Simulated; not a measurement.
# HCr, a composed functional: a self-consistent calculation at fixed positions

Program: an electronic-structure code (development build), plane waves with its own PAW datasets. The cell is a crystal's, with a point defect. It was generated, and needn't be a real material.

## Input

Lengths are in Å, energies in eV and positions fractional. Keys for the starting density, mixing and convergence are left out.

```yaml
crystal:
  lattice:
    - [0.048571, 1.948636, 1.913037]
    - [1.955491, 0.02892, 1.932687]
    - [1.974203, 1.986999, 0.010208]
  atoms:
    - { symbol: H, position: [0.272794, 0.23562, 0.223376] }
    - { symbol: Cr, position: [0.027532, 0.037963, 0.988185] }
kpoints:
  mp_grid: { grid: [8, 8, 8], shift: [0.0, 0.5, 0.5] }
magnetization:
  spin_polarized: false
scf:
  occupations: { method: fermi_dirac, width: 0.0215 }
  lower_state_search: "off"
hamiltonian:
  pseudopotentials: { kind: paw }
  xc: { exchange: { pbe: 0.75, rpw86: 0.25 }, correlation: pbe }
basis:
  ecutwfc: 420
```

## Result

- Free energy: -3398.9741 eV per cell, -1699.4870 eV per atom (its zero depends on the PAW datasets)
- Energy extrapolated to zero smearing: -3398.9735 eV per cell
- Valence electrons: 15
- k-points at the start of the run: 256
- Spin: not polarised

Electrons near each atom are the smooth valence density's integral over a sphere (radii in Å: H 0.66, Cr 1.40). The spheres may overlap, only waves up to 11 Å⁻¹ are summed, and the values aren't ionic charges.

| Atom | Electrons |
|---|---|
| H 1 | 0.87 |
| Cr 2 | 14.01 |

Long-wave Fourier components of the smooth valence density, as the integral over the cell of the density times exp(-iG·r), in electrons:

| h k l | d, Å | Re | Im |
|---|---|---|---|
| 1 1 1 | 2.270 | 6.96 | -1.97 |
| 0 0 1 | 2.254 | 7.49 | 0.05 |
| 0 1 0 | 2.226 | 7.18 | -2.23 |
| 1 0 0 | 2.196 | 7.04 | -1.72 |
| 1 0 1 | 1.952 | 5.90 | -0.64 |
| 0 1 1 | 1.940 | 5.80 | -1.15 |
| 1 1 0 | 1.918 | 5.29 | -2.48 |
| 1 1 2 | 1.400 | 4.08 | -0.95 |
| 1 2 1 | 1.374 | 3.46 | -2.03 |
| 0 1 -1 | 1.372 | 3.89 | -1.20 |
| 2 1 1 | 1.365 | 3.53 | -1.85 |
| 1 0 -1 | 1.353 | 3.83 | -0.99 |
| 1 -1 0 | 1.353 | 3.94 | 0.19 |
| 1 0 2 | 1.186 | 2.70 | 0.09 |

This state isn't known to be the ground state. Spin polarisation was switched off, and a magnetic state may lie much lower.
